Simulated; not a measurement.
# F5Be2RbMn4V2Ga2, a composed functional: a self-consistent calculation at fixed positions

Program: an electronic-structure code (development build), plane waves with its own PAW datasets. The cell is a stack of two films. It was generated, and needn't be a real material.

## Input

Lengths are in Å, energies in eV and positions fractional. Keys for the starting density, mixing and convergence are left out.

```yaml
crystal:
  lattice:
    - [4.337306, -0.031345, -0.016205]
    - [-2.118623, -3.764977, 0.017826]
    - [-0.049526, -0.034335, 13.390051]
  atoms:
    - { symbol: F, position: [0.146767, 0.678638, 0.236782] }
    - { symbol: F, position: [0.872742, 0.276384, 0.373399] }
    - { symbol: Be, position: [0.778103, 0.972094, 0.426138] }
    - { symbol: F, position: [0.802886, 0.013657, 0.060136] }
    - { symbol: F, position: [0.446727, 0.726375, 0.395278] }
    - { symbol: Be, position: [0.139216, 0.618572, 0.356903] }
    - { symbol: F, position: [0.000293, 0.842741, 0.393047] }
    - { symbol: Rb, position: [0.470071, 0.346328, 0.137009] }
    - { symbol: Mn, position: [0.687639, 0.604319, 0.587437] }
    - { symbol: Mn, position: [0.034409, 0.286125, 0.824651] }
    - { symbol: Mn, position: [0.341134, 0.943875, 0.693254] }
    - { symbol: Mn, position: [0.669165, 0.600416, 0.937983] }
    - { symbol: V, position: [0.020582, 0.27292, 0.641494] }
    - { symbol: V, position: [0.342877, 0.925952, 0.874155] }
    - { symbol: Ga, position: [0.360224, 0.959213, 0.523965] }
    - { symbol: Ga, position: [0.713729, 0.615964, 0.762128] }
kpoints:
  mp_grid: { grid: [5, 5, 2], shift: [0.0, 0.5, 0.0] }
magnetization:
  spin_polarized: false
scf:
  occupations: { method: fermi_dirac }
  lower_state_search: "off"
hamiltonian:
  pseudopotentials: { kind: paw }
  xc:
    exchange: { pbe: { weight: 1.0, kappa: 0.675, mu: 0.1706 } }
    correlation: lda
basis:
  ecutwfc: 420
```

## Result

- Free energy: -36586.4701 eV per cell, -2286.6544 eV per atom (its zero depends on the PAW datasets)
- Energy extrapolated to zero smearing: -36586.2205 eV per cell
- Valence electrons: 160
- k-points at the start of the run: 26
- Spin: not polarised

Electrons near each atom are the smooth valence density's integral over a sphere (radii in Å: F 0.96, Be 1.31, Rb 1.40, Mn 1.40, V 1.40, Ga 1.40). The spheres may overlap, only waves up to 11 Å⁻¹ are summed, and the values aren't ionic charges.

| Atom | Electrons |
|---|---|
| F 1 | 6.75 |
| F 2 | 6.99 |
| Be 3 | 8.21 |
| F 4 | 6.66 |
| F 5 | 7.05 |
| Be 6 | 9.04 |
| F 7 | 6.97 |
| Rb 8 | 7.51 |
| Mn 9 | 14.73 |
| Mn 10 | 14.63 |
| Mn 11 | 14.86 |
| Mn 12 | 14.40 |
| V 13 | 12.27 |
| V 14 | 12.22 |
| Ga 15 | 12.44 |
| Ga 16 | 12.51 |

Long-wave Fourier components of the smooth valence density, as its integral over the cell times exp(-iG·r), in electrons:

| h k l | d, Å | Re | Im |
|---|---|---|---|
| 0 0 1 | 13.390 | -14.0 | 41.9 |
| 0 0 2 | 6.695 | -4.82 | 6.96 |
| 0 0 3 | 4.463 | 0.22 | 2.38 |
| 1 0 0 | 3.795 | -3.96 | 4.05 |
| 0 1 0 | 3.780 | 1.05 | 17.0 |
| 1 -1 0 | 3.729 | -1.02 | -6.81 |
| 1 0 -1 | 3.655 | -0.41 | 12.6 |
| 1 0 1 | 3.648 | -3.99 | 4.34 |
| 0 1 1 | 3.643 | -5.07 | -6.69 |
| 0 1 -1 | 3.633 | -9.38 | -7.33 |
| 1 -1 -1 | 3.600 | 7.21 | -3.28 |
| 1 -1 1 | 3.584 | 17.7 | 10.1 |
| 0 0 4 | 3.347 | -23.9 | 0.46 |
| 1 0 -2 | 3.307 | -15.2 | 4.64 |

This state isn't known to be the ground state.
